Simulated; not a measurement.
# DyAg, PBE: a self-consistent calculation at fixed positions

Program: an electronic-structure code (development build), plane waves with its own PAW datasets. The cell is strained, with displaced atoms. It was generated, and needn't be a real material.

## Input

Lengths are in Å, energies in eV and positions fractional. Keys for the starting density, mixing and convergence are left out.

```yaml
crystal:
  lattice:
    - [3.468698, 0.075368, 0.054759]
    - [0.075368, 3.608976, 0.004321]
    - [0.054759, 0.004321, 3.656804]
  atoms:
    - { symbol: Dy, position: [0.516148, 0.512356, 0.525096] }
    - { symbol: Ag, position: [0.987825, 0.0095, 0.981478] }
kpoints:
  mp_grid: { grid: [5, 5, 5], shift: [0.0, 0.5, 0.0] }
magnetization:
  spin_polarized: false
scf:
  occupations: { method: fermi_dirac }
  lower_state_search: "off"
hamiltonian:
  pseudopotentials: { kind: paw }
  xc: pbe
basis:
  ecutwfc: 420
```

## Result

- Free energy: -18192.9693 eV per cell, -9096.4847 eV per atom (its zero depends on the PAW datasets)
- Energy extrapolated to zero smearing: -18192.5830 eV per cell
- Valence electrons: 39
- k-points at the start of the run: 63
- Spin: not polarised

Electrons near each atom are the smooth valence density's integral over a sphere (radii in Å: Dy 1.40, Ag 1.40). The spheres may overlap, only waves up to 11 Å⁻¹ are summed, and the values aren't ionic charges.

| Atom | Electrons |
|---|---|
| Dy 1 | 17.93 |
| Ag 2 | 18.17 |

Long-wave Fourier components of the smooth valence density, as its integral over the cell times exp(-iG·r), in electrons:

| h k l | d, Å | Re | Im |
|---|---|---|---|
| 0 0 1 | 3.655 | 0.06 | 3.93 |
| 0 1 0 | 3.607 | 0.01 | 0.26 |
| 1 0 0 | 3.465 | 0.03 | 2.48 |
| 0 1 1 | 2.569 | 22.0 | -1.99 |
| 0 1 -1 | 2.566 | 22.1 | -1.04 |
| 1 0 1 | 2.554 | 21.6 | -0.75 |
| 1 1 0 | 2.554 | 22.0 | -1.81 |
| 1 0 -1 | 2.477 | 21.6 | 0.18 |
| 1 -1 0 | 2.447 | 21.2 | 1.18 |
| 1 1 1 | 2.117 | -0.02 | 4.29 |
| 1 1 -1 | 2.071 | -0.52 | -0.67 |
| 1 -1 1 | 2.053 | -0.61 | 3.77 |
| 1 -1 -1 | 2.014 | -0.42 | -1.01 |
| 0 0 2 | 1.828 | 14.4 | -0.70 |

This state isn't known to be the ground state.
